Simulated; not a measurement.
# Cl8Li4Bi2, a composed functional: a self-consistent calculation at fixed positions

Program: an electronic-structure code (development build), plane waves with its own PAW datasets. The cell is a known structure type with other elements put in, at an estimated volume. It was generated, and needn't be a real material.

## Input

Lengths are in Å, energies in eV and positions fractional. Keys for the starting density, mixing and convergence are left out.

```yaml
crystal:
  lattice:
    - [0.0, 5.322725, 5.322725]
    - [5.322725, 0.0, 5.322725]
    - [5.322725, 5.322725, 0.0]
  atoms:
    - { symbol: Cl, position: [0.25286, 0.25286, 0.25286] }
    - { symbol: Cl, position: [0.25858, 0.74714, 0.74714] }
    - { symbol: Cl, position: [0.25286, 0.25286, 0.74142] }
    - { symbol: Cl, position: [0.74714, 0.25858, 0.74714] }
    - { symbol: Cl, position: [0.74142, 0.25286, 0.25286] }
    - { symbol: Cl, position: [0.74714, 0.74714, 0.74714] }
    - { symbol: Cl, position: [0.25286, 0.74142, 0.25286] }
    - { symbol: Cl, position: [0.74714, 0.74714, 0.25858] }
    - { symbol: Li, position: [0.5, 0.5, 0.5] }
    - { symbol: Li, position: [0.0, 0.5, 0.5] }
    - { symbol: Li, position: [0.5, 0.5, 0.0] }
    - { symbol: Li, position: [0.5, 0.0, 0.5] }
    - { symbol: Bi, position: [0.125, 0.125, 0.125] }
    - { symbol: Bi, position: [0.875, 0.875, 0.875] }
kpoints:
  mp_grid: { grid: [3, 3, 3], shift: [0.0, 0.0, 0.0] }
magnetization:
  spin_polarized: false
scf:
  occupations: { method: fermi_dirac }
  lower_state_search: "off"
hamiltonian:
  pseudopotentials: { kind: paw }
  xc: { exchange: { slater: 0.41, rpw86: 0.59 }, correlation: pbesol }
basis:
  ecutwfc: 420
```

## Result

- Free energy: -33973.4592 eV per cell, -2426.6757 eV per atom (its zero depends on the PAW datasets)
- Energy extrapolated to zero smearing: -33973.3458 eV per cell
- Valence electrons: 98
- k-points at the start of the run: 4
- Spin: not polarised

Electrons near each atom are the smooth valence density's integral over a sphere (radii in Å: Cl 1.28, Li 1.40, Bi 1.40). The spheres may overlap, only waves up to 11 Å⁻¹ are summed, and the values aren't ionic charges.

| Atom | Electrons |
|---|---|
| Cl 1 | 6.32 |
| Cl 2 | 6.32 |
| Cl 3 | 6.32 |
| Cl 4 | 6.32 |
| Cl 5 | 6.32 |
| Cl 6 | 6.32 |
| Cl 7 | 6.32 |
| Cl 8 | 6.32 |
| Li 9 | 2.56 |
| Li 10 | 2.56 |
| Li 11 | 2.56 |
| Li 12 | 2.56 |
| Bi 13 | 13.15 |
| Bi 14 | 13.15 |

Long-wave Fourier components of the smooth valence density, as its integral over the cell times exp(-iG·r), in electrons:

| h k l | d, Å | Re | Im |
|---|---|---|---|
| 0 0 1 | 6.146 | 11.3 | 0.00 |
| 0 1 0 | 6.146 | 11.3 | 0.00 |
| 1 0 0 | 6.146 | 11.3 | 0.00 |
| 1 1 1 | 6.146 | -11.3 | 0.00 |
| 0 1 -1 | 3.764 | 19.3 | 0.00 |
| 1 0 -1 | 3.764 | 19.3 | 0.00 |
| 1 1 2 | 3.764 | -19.3 | 0.00 |
| 1 2 1 | 3.764 | -19.3 | 0.00 |
| 1 -1 0 | 3.764 | 19.3 | 0.00 |
| 2 1 1 | 3.764 | -19.3 | 0.00 |
| 0 1 2 | 3.210 | -15.3 | 0.00 |
| 0 2 1 | 3.210 | -15.3 | 0.00 |
| 1 0 2 | 3.210 | -15.3 | 0.00 |
| 1 1 -1 | 3.210 | 15.3 | 0.00 |

This state isn't known to be the ground state.
